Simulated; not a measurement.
# Tb2Au4Si4, PBE: a self-consistent calculation at fixed positions

Program: an electronic-structure code (development build), plane waves with its own PAW datasets. The cell is a known structure type with other elements put in, at an estimated volume. It was generated, and needn't be a real material.

## Input

Lengths are in Å, energies in eV and positions fractional. Keys for the starting density, mixing and convergence are left out.

```yaml
crystal:
  lattice:
    - [4.25399143, 4.25399143, 0.0]
    - [-4.25399143, 4.25399143, 0.0]
    - [2.12699572, 2.12699572, -5.15528588]
  atoms:
    - { symbol: Tb, position: [0.0, 0.0, 0.0], spin: 6.0 }
    - { symbol: Tb, position: [0.5, 0.5, 0.0], spin: 6.0 }
    - { symbol: Au, position: [0.0, 0.75, 0.5] }
    - { symbol: Au, position: [0.5, 0.25, 0.5] }
    - { symbol: Au, position: [0.0, 0.25, 0.5] }
    - { symbol: Au, position: [0.5, 0.75, 0.5] }
    - { symbol: Si, position: [0.375, 0.0, 0.25] }
    - { symbol: Si, position: [0.875, 0.5, 0.25] }
    - { symbol: Si, position: [0.125, 0.5, 0.75] }
    - { symbol: Si, position: [0.625, 0.0, 0.75] }
kpoints:
  mp_grid: { grid: [4, 3, 4], shift: [0.0, 0.5, 0.5] }
magnetization:
  spin_polarized: true
scf:
  occupations: { method: fermi_dirac }
hamiltonian:
  pseudopotentials: { kind: paw }
  xc: pbe
basis:
  ecutwfc: 420
```

## Result

- Free energy: -75033.2659 eV per cell, -7503.3266 eV per atom (its zero depends on the PAW datasets)
- Energy extrapolated to zero smearing: -75033.0441 eV per cell
- Valence electrons: 130
- k-points at the start of the run: 24 (the crystal's symmetry wasn't imposed)
- Spin: collinear
- Total spin moment of the cell: about 11.6 μB

Electrons near each atom are the smooth valence density's integral over a sphere (radii in Å: Tb 1.40, Au 1.40, Si 1.40). The spheres may overlap, only waves up to 11 Å⁻¹ are summed, and the values aren't ionic charges. The spin moments are the program's own, from other spheres that don't overlap.

| Atom | Electrons | Spin moment, μB |
|---|---|---|
| Tb 1 | 16.69 | 5.77 |
| Tb 2 | 16.69 | 5.77 |
| Au 3 | 18.13 | -0.01 |
| Au 4 | 18.13 | 0.00 |
| Au 5 | 18.13 | -0.01 |
| Au 6 | 18.13 | 0.00 |
| Si 7 | 3.60 | -0.01 |
| Si 8 | 3.60 | -0.01 |
| Si 9 | 3.60 | -0.01 |
| Si 10 | 3.60 | -0.01 |

Long-wave Fourier components of the smooth valence density, as its integral over the cell times exp(-iG·r), in electrons:

| h k l | d, Å | Re | Im |
|---|---|---|---|
| 0 0 1 | 5.155 | -32.6 | 0.00 |
| 1 1 1 | 3.932 | 22.1 | 0.00 |
| 1 -1 1 | 3.932 | 22.1 | 0.00 |
| 1 1 0 | 3.932 | 22.1 | 0.00 |
| 1 -1 0 | 3.932 | 22.1 | 0.00 |
| 0 2 0 | 3.008 | -19.7 | 0.00 |
| 2 0 1 | 3.008 | -19.7 | 0.00 |
| 1 1 2 | 2.673 | 22.9 | 0.00 |
| 1 -1 2 | 2.673 | 22.9 | 0.00 |
| 1 1 -1 | 2.673 | 22.9 | 0.00 |
| 1 -1 -1 | 2.673 | 22.9 | 0.00 |
| 2 0 2 | 2.598 | 60.8 | 0.00 |
| 0 2 1 | 2.598 | 60.9 | 0.00 |
| 0 2 -1 | 2.598 | 60.9 | 0.00 |

This state isn't known to be the ground state. An open f shell has many self-consistent states, and a run often ends in a higher one.
